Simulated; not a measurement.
# Mg2Na2O6C2, a composed functional: a self-consistent calculation at fixed positions

Program: an electronic-structure code (development build), plane waves with its own PAW datasets. The cell is a known structure type with other elements put in, at an estimated volume, with no exact symmetry. It was generated, and needn't be a real material.

## Input

Lengths are in Å, energies in eV and positions fractional. Keys for the starting density, mixing and convergence are left out.

```yaml
crystal:
  lattice:
    - [5.01089007, -0.08503499, -0.10962419]
    - [2.58008473, -4.40116911, -0.08726633]
    - [1.04984528, -0.05598409, -5.46799451]
  atoms:
    - { symbol: Mg, position: [0.985932, 0.004513, 0.002059] }
    - { symbol: Mg, position: [0.986622, 0.011774, 0.501556] }
    - { symbol: Na, position: [0.304794, 0.353356, 0.770292] }
    - { symbol: Na, position: [0.703678, 0.678627, 0.231774] }
    - { symbol: O, position: [0.840491, 0.800666, 0.780333] }
    - { symbol: O, position: [0.364489, 0.794857, 0.711349] }
    - { symbol: O, position: [0.178586, 0.174072, 0.215716] }
    - { symbol: O, position: [0.617654, 0.159299, 0.295836] }
    - { symbol: O, position: [0.852048, 0.322058, 0.751902] }
    - { symbol: O, position: [0.197954, 0.616222, 0.260399] }
    - { symbol: C, position: [0.673849, 0.652399, 0.731552] }
    - { symbol: C, position: [0.346823, 0.355067, 0.239003] }
kpoints:
  mp_grid: { grid: [4, 4, 4], shift: [0.0, 0.0, 0.0] }
magnetization:
  spin_polarized: false
scf:
  occupations: { method: tetrahedron }
  lower_state_search: "off"
hamiltonian:
  pseudopotentials: { kind: paw }
  xc: { exchange: rpw86, correlation: lda }
basis:
  ecutwfc: 420
```

## Result

- Free energy: -10912.1925 eV per cell, -909.3494 eV per atom (its zero depends on the PAW datasets)
- Valence electrons: 82
- k-points at the start of the run: 36
- Spin: not polarised

Electrons near each atom are the smooth valence density's integral over a sphere (radii in Å: Mg 1.40, Na 1.40, O 0.95, C 1.06). The spheres may overlap, only waves up to 11 Å⁻¹ are summed, and the values aren't ionic charges.

| Atom | Electrons |
|---|---|
| Mg 1 | 9.67 |
| Mg 2 | 9.75 |
| Na 3 | 8.45 |
| Na 4 | 8.43 |
| O 5 | 5.87 |
| O 6 | 5.95 |
| O 7 | 5.80 |
| O 8 | 6.08 |
| O 9 | 5.92 |
| O 10 | 6.26 |
| C 11 | 4.85 |
| C 12 | 6.03 |

Long-wave Fourier components of the smooth valence density, as its integral over the cell times exp(-iG·r), in electrons:

| h k l | d, Å | Re | Im |
|---|---|---|---|
| 0 0 1 | 5.443 | 0.79 | 0.21 |
| 0 1 0 | 4.356 | 7.28 | -0.26 |
| 1 1 0 | 4.327 | 6.01 | 2.64 |
| 1 0 0 | 4.215 | 11.2 | 0.32 |
| 1 1 1 | 3.756 | 0.74 | 3.31 |
| 1 0 1 | 3.654 | 1.02 | 1.76 |
| 0 1 1 | 3.424 | -2.54 | -2.04 |
| 0 1 -1 | 3.379 | 0.68 | 1.12 |
| 1 1 -1 | 3.109 | -6.09 | -2.54 |
| 1 0 -1 | 3.084 | 2.45 | -2.40 |
| 0 0 2 | 2.722 | -25.8 | -0.14 |
| 1 1 2 | 2.533 | 11.7 | -1.17 |
| 1 2 0 | 2.533 | 20.4 | -3.37 |
| 1 0 2 | 2.492 | 13.7 | 1.92 |

This state isn't known to be the ground state.
